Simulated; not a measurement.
# SbRhIr, PBE: a self-consistent calculation at fixed positions

Program: an electronic-structure code (development build), plane waves with its own PAW datasets. The cell is a known structure type with other elements put in, then strained and with its atoms displaced. It was generated, and needn't be a real material.

## Input

Lengths are in Å, energies in eV and positions fractional. Keys for the starting density, mixing and convergence are left out.

```yaml
crystal:
  lattice:
    - [0.042974, 3.083918, 3.056289]
    - [3.144051, 0.000355, 3.098908]
    - [3.131645, 3.114131, 0.012761]
  atoms:
    - { symbol: Sb, position: [0.016513, 0.066665, 0.955338] }
    - { symbol: Rh, position: [0.267246, 0.195792, 0.268872] }
    - { symbol: Ir, position: [0.427693, 0.508377, 0.555111] }
kpoints:
  mp_grid: { grid: [5, 5, 5], shift: [0.5, 0.5, 0.5] }
magnetization:
  spin_polarized: false
scf:
  occupations: { method: fermi_dirac }
  lower_state_search: "off"
hamiltonian:
  pseudopotentials: { kind: paw }
  xc: pbe
basis:
  ecutwfc: 420
```

## Result

- Free energy: -24821.5621 eV per cell, -8273.8540 eV per atom (its zero depends on the PAW datasets)
- Energy extrapolated to zero smearing: -24821.5150 eV per cell
- Valence electrons: 49
- k-points at the start of the run: 63
- Spin: not polarised

Electrons near each atom are the smooth valence density's integral over a sphere (radii in Å: Sb 1.40, Rh 1.40, Ir 1.40). The spheres may overlap, only waves up to 11 Å⁻¹ are summed, and the values aren't ionic charges.

| Atom | Electrons |
|---|---|
| Sb 1 | 13.26 |
| Rh 2 | 16.58 |
| Ir 3 | 15.93 |

Long-wave Fourier components of the smooth valence density, as its integral over the cell times exp(-iG·r), in electrons:

| h k l | d, Å | Re | Im |
|---|---|---|---|
| 1 1 1 | 3.595 | -3.19 | 9.04 |
| 0 1 0 | 3.595 | 1.72 | -15.0 |
| 0 0 1 | 3.576 | -2.68 | -5.33 |
| 1 0 0 | 3.530 | -1.64 | -18.0 |
| 0 1 1 | 3.116 | 7.73 | -7.76 |
| 1 0 1 | 3.099 | 8.40 | 5.21 |
| 1 1 0 | 3.071 | 6.49 | -2.99 |
| 1 1 2 | 2.208 | 20.6 | -1.72 |
| 1 2 1 | 2.207 | 18.9 | -0.61 |
| 0 1 -1 | 2.192 | 18.2 | 1.17 |
| 1 -1 0 | 2.186 | 18.8 | 1.96 |
| 2 1 1 | 2.171 | 19.1 | 1.03 |
| 1 0 -1 | 2.168 | 17.9 | 2.35 |
| 1 2 2 | 1.888 | 2.25 | -5.98 |

This state isn't known to be the ground state.
